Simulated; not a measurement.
# Ru2Ga6, a composed functional: a self-consistent calculation at fixed positions

Program: an electronic-structure code (development build), plane waves with its own PAW datasets. The cell is a known structure type with other elements put in, then strained and with its atoms displaced. It was generated, and needn't be a real material.

## Input

Lengths are in Å, energies in eV and positions fractional. Keys for the starting density, mixing and convergence are left out.

```yaml
crystal:
  lattice:
    - [3.221584, 0.048258, 0.084781]
    - [1.541923, -4.504685, 0.04005]
    - [-0.223279, -0.004319, -8.39008]
  atoms:
    - { symbol: Ru, position: [0.207329, 0.540186, 0.632074] }
    - { symbol: Ru, position: [0.688666, 0.455492, 0.100055] }
    - { symbol: Ga, position: [0.576076, 0.739292, 0.44439] }
    - { symbol: Ga, position: [0.224568, 0.317349, 0.935801] }
    - { symbol: Ga, position: [0.939407, 0.091605, 0.628221] }
    - { symbol: Ga, position: [0.043774, 0.895254, 0.151442] }
    - { symbol: Ga, position: [0.577103, 0.727828, 0.853069] }
    - { symbol: Ga, position: [0.333186, 0.36294, 0.345253] }
kpoints:
  mp_grid: { grid: [6, 4, 2], shift: [0.0, 0.0, 0.5] }
magnetization:
  spin_polarized: false
scf:
  occupations: { method: fermi_dirac }
  lower_state_search: "off"
hamiltonian:
  pseudopotentials: { kind: paw }
  xc: { exchange: slater, correlation: lda }
basis:
  ecutwfc: 420
```

## Result

- Free energy: -33758.7579 eV per cell, -4219.8447 eV per atom (its zero depends on the PAW datasets)
- Energy extrapolated to zero smearing: -33758.7053 eV per cell
- Valence electrons: 110
- k-points at the start of the run: 24
- Spin: not polarised

Electrons near each atom are the smooth valence density's integral over a sphere (radii in Å: Ru 1.40, Ga 1.40). The spheres may overlap, only waves up to 11 Å⁻¹ are summed, and the values aren't ionic charges.

| Atom | Electrons |
|---|---|
| Ru 1 | 15.48 |
| Ru 2 | 15.72 |
| Ga 3 | 12.45 |
| Ga 4 | 12.84 |
| Ga 5 | 12.17 |
| Ga 6 | 12.10 |
| Ga 7 | 12.39 |
| Ga 8 | 12.31 |

Long-wave Fourier components of the smooth valence density, as the integral over the cell of the density times exp(-iG·r), in electrons:

| h k l | d, Å | Re | Im |
|---|---|---|---|
| 0 0 1 | 8.381 | 0.89 | 1.37 |
| 0 1 0 | 4.527 | -20.7 | 3.81 |
| 0 0 2 | 4.191 | 7.54 | -9.99 |
| 0 1 -1 | 3.984 | -0.73 | -5.72 |
| 0 1 1 | 3.983 | -5.45 | -4.14 |
| 0 1 -2 | 3.076 | -3.48 | 4.56 |
| 0 1 2 | 3.075 | -7.35 | -7.38 |
| 1 0 0 | 3.061 | -3.23 | -7.96 |
| 1 1 0 | 3.003 | 4.73 | -2.27 |
| 1 0 -1 | 2.923 | -1.53 | 0.91 |
| 1 1 -1 | 2.872 | -3.80 | -3.12 |
| 1 0 1 | 2.829 | 3.68 | 7.77 |
| 0 0 3 | 2.794 | 1.69 | 2.02 |
| 1 1 1 | 2.784 | 1.50 | -14.7 |

This state isn't known to be the ground state.
